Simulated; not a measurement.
# Bi2O5C, r2SCAN: a self-consistent calculation at fixed positions

Program: an electronic-structure code (development build), plane waves with its own PAW datasets. The cell is a crystal's, with a point defect. It was generated, and needn't be a real material. It carries a charge of +1 e.

## Input

Lengths are in Å, energies in eV and positions fractional. Keys for the starting density, mixing and convergence are left out.

```yaml
crystal:
  lattice:
    - [-0.032298, 3.876448, -0.156662]
    - [3.703795, -0.032324, 0.04005]
    - [1.764897, 2.199425, -6.896516]
  atoms:
    - { symbol: Bi, position: [0.997291, 0.016086, 0.997401] }
    - { symbol: O, position: [0.680001, 0.695399, 0.642712] }
    - { symbol: C, position: [0.329524, 0.331618, 0.330272] }
    - { symbol: Bi, position: [0.611744, 0.096333, 0.786859] }
    - { symbol: O, position: [0.087925, 0.582756, 0.802155] }
    - { symbol: O, position: [0.58586, 0.329576, 0.397285] }
    - { symbol: O, position: [0.027394, 0.289404, 0.392724] }
    - { symbol: O, position: [0.430729, 0.442656, 0.107542] }
kpoints:
  mp_grid: { grid: [5, 5, 3], shift: [0.5, 0.0, 0.0] }
magnetization:
  spin_polarized: false
scf:
  occupations: { method: gaussian, width: 0.0397 }
  lower_state_search: "off"
hamiltonian:
  pseudopotentials: { kind: paw }
  xc: r2scan
total_charge: 1
basis:
  ecutwfc: 500
```

## Result

- Free energy: -27908.9760 eV per cell, -3488.6220 eV per atom (its zero depends on the PAW datasets)
- Energy extrapolated to zero smearing: -27908.9743 eV per cell
- Valence electrons: 63
- k-points at the start of the run: 38
- Spin: not polarised

Electrons near each atom are the smooth valence density's integral over a sphere (radii in Å: Bi 1.40, O 0.95, C 1.06). The spheres may overlap, only waves up to 11 Å⁻¹ are summed, and the values aren't ionic charges.

| Atom | Electrons |
|---|---|
| Bi 1 | 13.08 |
| O 2 | 5.56 |
| C 3 | 6.27 |
| Bi 4 | 13.21 |
| O 5 | 5.54 |
| O 6 | 5.90 |
| O 7 | 6.19 |
| O 8 | 5.66 |

Long-wave Fourier components of the smooth valence density, as the integral over the cell of the density times exp(-iG·r), in electrons:

| h k l | d, Å | Re | Im |
|---|---|---|---|
| 0 0 1 | 6.820 | 7.81 | 8.98 |
| 1 0 1 | 3.801 | -2.07 | -5.18 |
| 1 0 0 | 3.644 | -0.79 | 5.44 |
| 0 1 0 | 3.592 | 1.62 | -11.8 |
| 0 1 1 | 3.555 | 1.18 | 10.5 |
| 0 0 2 | 3.410 | -1.43 | 9.09 |
| 1 0 2 | 3.070 | 11.6 | 2.95 |
| 0 1 -1 | 2.900 | 16.8 | -4.58 |
| 0 1 2 | 2.843 | 16.2 | 1.43 |
| 1 0 -1 | 2.835 | 12.6 | -3.09 |
| 1 -1 0 | 2.696 | 5.48 | 2.34 |
| 1 1 1 | 2.653 | 3.31 | -1.05 |
| 1 -1 1 | 2.570 | 3.11 | -9.67 |
| 1 1 2 | 2.508 | 7.09 | -9.23 |

This state isn't known to be the ground state.
